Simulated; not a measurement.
# Ge4Ba2Al4, PBE: a self-consistent calculation at fixed positions

Program: an electronic-structure code (development build), plane waves with its own PAW datasets. The cell is strained, with displaced atoms. It was generated, and needn't be a real material.

## Input

Lengths are in Å, energies in eV and positions fractional. Keys for the starting density, mixing and convergence are left out.

```yaml
crystal:
  lattice:
    - [-0.045591, 8.410363, 0.041756]
    - [4.245382, -0.022796, 0.054431]
    - [2.023806, 2.057636, -6.706154]
  atoms:
    - { symbol: Ge, position: [0.180162, 0.372711, 0.256157] }
    - { symbol: Ge, position: [0.681751, 0.371409, 0.241708] }
    - { symbol: Ge, position: [0.334904, 0.64093, 0.709783] }
    - { symbol: Ge, position: [0.834921, 0.697619, 0.710884] }
    - { symbol: Ba, position: [0.991532, 0.024907, 0.995086] }
    - { symbol: Ba, position: [0.489898, 0.044035, 0.970596] }
    - { symbol: Al, position: [0.37504, 0.300823, 0.466689] }
    - { symbol: Al, position: [0.874078, 0.23984, 0.491054] }
    - { symbol: Al, position: [0.096616, 0.737017, 0.534115] }
    - { symbol: Al, position: [0.586109, 0.72139, 0.497503] }
kpoints:
  mp_grid: { grid: [3, 5, 3], shift: [0.5, 0.0, 0.0] }
magnetization:
  spin_polarized: false
scf:
  occupations: { method: fermi_dirac }
  lower_state_search: "off"
hamiltonian:
  pseudopotentials: { kind: paw }
  xc: pbe
basis:
  ecutwfc: 420
```

## Result

- Free energy: -31231.3394 eV per cell, -3123.1339 eV per atom (its zero depends on the PAW datasets)
- Energy extrapolated to zero smearing: -31231.2942 eV per cell
- Valence electrons: 88
- k-points at the start of the run: 23
- Spin: not polarised

Electrons near each atom are the smooth valence density's integral over a sphere (radii in Å: Ge 1.40, Ba 1.40, Al 1.40). The spheres may overlap, only waves up to 11 Å⁻¹ are summed, and the values aren't ionic charges.

| Atom | Electrons |
|---|---|
| Ge 1 | 13.00 |
| Ge 2 | 12.97 |
| Ge 3 | 13.23 |
| Ge 4 | 13.22 |
| Ba 5 | 7.36 |
| Ba 6 | 7.38 |
| Al 7 | 2.16 |
| Al 8 | 2.09 |
| Al 9 | 2.19 |
| Al 10 | 2.21 |

Long-wave Fourier components of the smooth valence density, as its integral over the cell times exp(-iG·r), in electrons:

| h k l | d, Å | Re | Im |
|---|---|---|---|
| 1 0 0 | 8.052 | 0.02 | -0.16 |
| 0 0 1 | 6.742 | 0.57 | 0.74 |
| 1 0 1 | 6.110 | -0.09 | 0.46 |
| 1 0 -1 | 4.561 | -0.35 | 1.62 |
| 0 1 0 | 4.079 | -16.8 | 0.97 |
| 2 0 0 | 4.026 | -14.1 | 4.04 |
| 0 1 1 | 4.019 | -22.0 | -0.87 |
| 2 0 1 | 4.003 | -24.1 | 1.20 |
| 1 -1 0 | 3.778 | 3.65 | 1.72 |
| 1 1 1 | 3.722 | -3.50 | -1.38 |
| 1 1 0 | 3.513 | 0.58 | 4.41 |
| 1 0 2 | 3.489 | 1.76 | -0.99 |
| 1 -1 -1 | 3.482 | 0.26 | -4.64 |
| 0 0 2 | 3.371 | -28.1 | -8.34 |

This state isn't known to be the ground state.
